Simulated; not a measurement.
# AlKRb2F6, PBE: a self-consistent calculation at fixed positions

Program: an electronic-structure code (development build), plane waves with its own PAW datasets. The cell is a known structure type with other elements put in, at an estimated volume. It was generated, and needn't be a real material.

## Input

Lengths are in Å, energies in eV and positions fractional. Keys for the starting density, mixing and convergence are left out.

```yaml
crystal:
  lattice:
    - [0.0, 4.493165, 4.493165]
    - [4.493165, 0.0, 4.493165]
    - [4.493165, 4.493165, 0.0]
  atoms:
    - { symbol: Al, position: [0.0, 0.0, 0.0] }
    - { symbol: K, position: [0.5, 0.5, 0.5] }
    - { symbol: Rb, position: [0.25, 0.25, 0.25] }
    - { symbol: Rb, position: [0.75, 0.75, 0.75] }
    - { symbol: F, position: [0.228, 0.228, 0.772] }
    - { symbol: F, position: [0.772, 0.772, 0.228] }
    - { symbol: F, position: [0.772, 0.228, 0.228] }
    - { symbol: F, position: [0.228, 0.772, 0.772] }
    - { symbol: F, position: [0.228, 0.772, 0.228] }
    - { symbol: F, position: [0.772, 0.228, 0.772] }
kpoints:
  mp_grid: { grid: [4, 4, 4], shift: [0.0, 0.0, 0.0] }
magnetization:
  spin_polarized: false
scf:
  occupations: { method: fermi_dirac }
  lower_state_search: "off"
hamiltonian:
  pseudopotentials: { kind: paw }
  xc: pbe
basis:
  ecutwfc: 420
```

## Result

- Free energy: -13473.4953 eV per cell, -1347.3495 eV per atom (its zero depends on the PAW datasets)
- Energy extrapolated to zero smearing: -13473.4953 eV per cell
- Valence electrons: 72
- k-points at the start of the run: 8
- Spin: not polarised

Electrons near each atom are the smooth valence density's integral over a sphere (radii in Å: Al 1.40, K 1.40, Rb 1.40, F 0.96). The spheres may overlap, only waves up to 11 Å⁻¹ are summed, and the values aren't ionic charges.

| Atom | Electrons |
|---|---|
| Al 1 | 2.23 |
| K 2 | 7.98 |
| Rb 3 | 7.44 |
| Rb 4 | 7.44 |
| F 5 | 6.69 |
| F 6 | 6.69 |
| F 7 | 6.69 |
| F 8 | 6.69 |
| F 9 | 6.69 |
| F 10 | 6.69 |

Long-wave Fourier components of the smooth valence density, as its integral over the cell times exp(-iG·r), in electrons:

| h k l | d, Å | Re | Im |
|---|---|---|---|
| 0 1 0 | 5.188 | -0.26 | 0.00 |
| 1 0 0 | 5.188 | -0.26 | 0.00 |
| 1 1 1 | 5.188 | -0.26 | 0.00 |
| 0 0 1 | 5.188 | -0.26 | 0.00 |
| 0 1 1 | 4.493 | 8.96 | 0.00 |
| 1 0 1 | 4.493 | 8.96 | 0.00 |
| 1 1 0 | 4.493 | 8.96 | 0.00 |
| 1 -1 0 | 3.177 | 4.18 | 0.00 |
| 1 2 1 | 3.177 | 4.18 | 0.00 |
| 2 1 1 | 3.177 | 4.18 | 0.00 |
| 0 1 -1 | 3.177 | 4.18 | 0.00 |
| 1 0 -1 | 3.177 | 4.18 | 0.00 |
| 1 1 2 | 3.177 | 4.18 | 0.00 |
| 1 -1 1 | 2.709 | -5.78 | 0.00 |

This state isn't known to be the ground state.
